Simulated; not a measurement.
# P2Ba3O8, r2SCAN: a self-consistent calculation at fixed positions

Program: an electronic-structure code (development build), plane waves with its own PAW datasets. The cell is disordered. It was generated, and needn't be a real material.

## Input

Lengths are in Å, energies in eV and positions fractional. Keys for the starting density, mixing and convergence are left out.

```yaml
crystal:
  lattice:
    - [6.091774, -1.203962, -0.231489]
    - [-0.971305, 6.645002, -0.263598]
    - [0.123019, -0.093855, 5.494348]
  atoms:
    - { symbol: P, position: [0.669966, 0.09837, 0.665158] }
    - { symbol: P, position: [0.95386, 0.71151, 0.257255] }
    - { symbol: Ba, position: [0.213673, 0.438715, 0.424325] }
    - { symbol: Ba, position: [0.558364, 0.89841, 0.138869] }
    - { symbol: Ba, position: [0.769937, 0.568373, 0.746392] }
    - { symbol: O, position: [0.460227, 0.187308, 0.424872] }
    - { symbol: O, position: [0.100773, 0.049596, 0.615705] }
    - { symbol: O, position: [0.754543, 0.281973, 0.371885] }
    - { symbol: O, position: [0.255673, 0.999336, 0.859408] }
    - { symbol: O, position: [0.996425, 0.022395, 0.310507] }
    - { symbol: O, position: [0.332413, 0.942676, 0.556792] }
    - { symbol: O, position: [0.225649, 0.243596, 0.969756] }
    - { symbol: O, position: [0.979477, 0.276722, 0.830292] }
kpoints:
  mp_grid: { grid: [3, 3, 4], shift: [0.0, 0.0, 0.5] }
magnetization:
  spin_polarized: false
scf:
  occupations: { method: fermi_dirac }
  lower_state_search: "off"
hamiltonian:
  pseudopotentials: { kind: paw }
  xc: r2scan
basis:
  ecutwfc: 500
```

## Result

- Free energy: -23940.3826 eV per cell, -1841.5679 eV per atom (its zero depends on the PAW datasets)
- Energy extrapolated to zero smearing: -23940.2848 eV per cell
- Valence electrons: 88
- k-points at the start of the run: 18
- Spin: not polarised

Electrons near each atom are the smooth valence density's integral over a sphere (radii in Å: P 1.39, Ba 1.40, O 0.95). The spheres may overlap, only waves up to 11 Å⁻¹ are summed, and the values aren't ionic charges.

| Atom | Electrons |
|---|---|
| P 1 | 4.52 |
| P 2 | 4.43 |
| Ba 3 | 7.41 |
| Ba 4 | 7.42 |
| Ba 5 | 7.43 |
| O 6 | 5.50 |
| O 7 | 5.37 |
| O 8 | 5.53 |
| O 9 | 5.40 |
| O 10 | 5.50 |
| O 11 | 5.49 |
| O 12 | 5.36 |
| O 13 | 5.47 |

Long-wave Fourier components of the smooth valence density, as the integral over the cell of the density times exp(-iG·r), in electrons:

| h k l | d, Å | Re | Im |
|---|---|---|---|
| 0 1 0 | 6.326 | 16.6 | -16.1 |
| 1 0 0 | 5.859 | 6.21 | -6.90 |
| 0 0 1 | 5.484 | -12.2 | 1.64 |
| 1 -1 0 | 5.260 | 0.23 | -6.62 |
| 0 1 -1 | 4.288 | -4.61 | 4.66 |
| 1 0 -1 | 4.072 | -2.46 | -3.13 |
| 0 1 1 | 4.012 | 1.09 | 4.23 |
| 1 0 1 | 3.938 | 4.87 | 3.93 |
| 1 -1 1 | 3.845 | 11.1 | 7.93 |
| 1 -1 -1 | 3.748 | -0.97 | 4.84 |
| 1 1 0 | 3.724 | -7.45 | -13.9 |
| 1 -2 0 | 3.277 | -3.03 | -4.88 |
| 1 1 -1 | 3.172 | -24.2 | -2.93 |
| 0 2 0 | 3.163 | 4.45 | -0.28 |

This state isn't known to be the ground state.
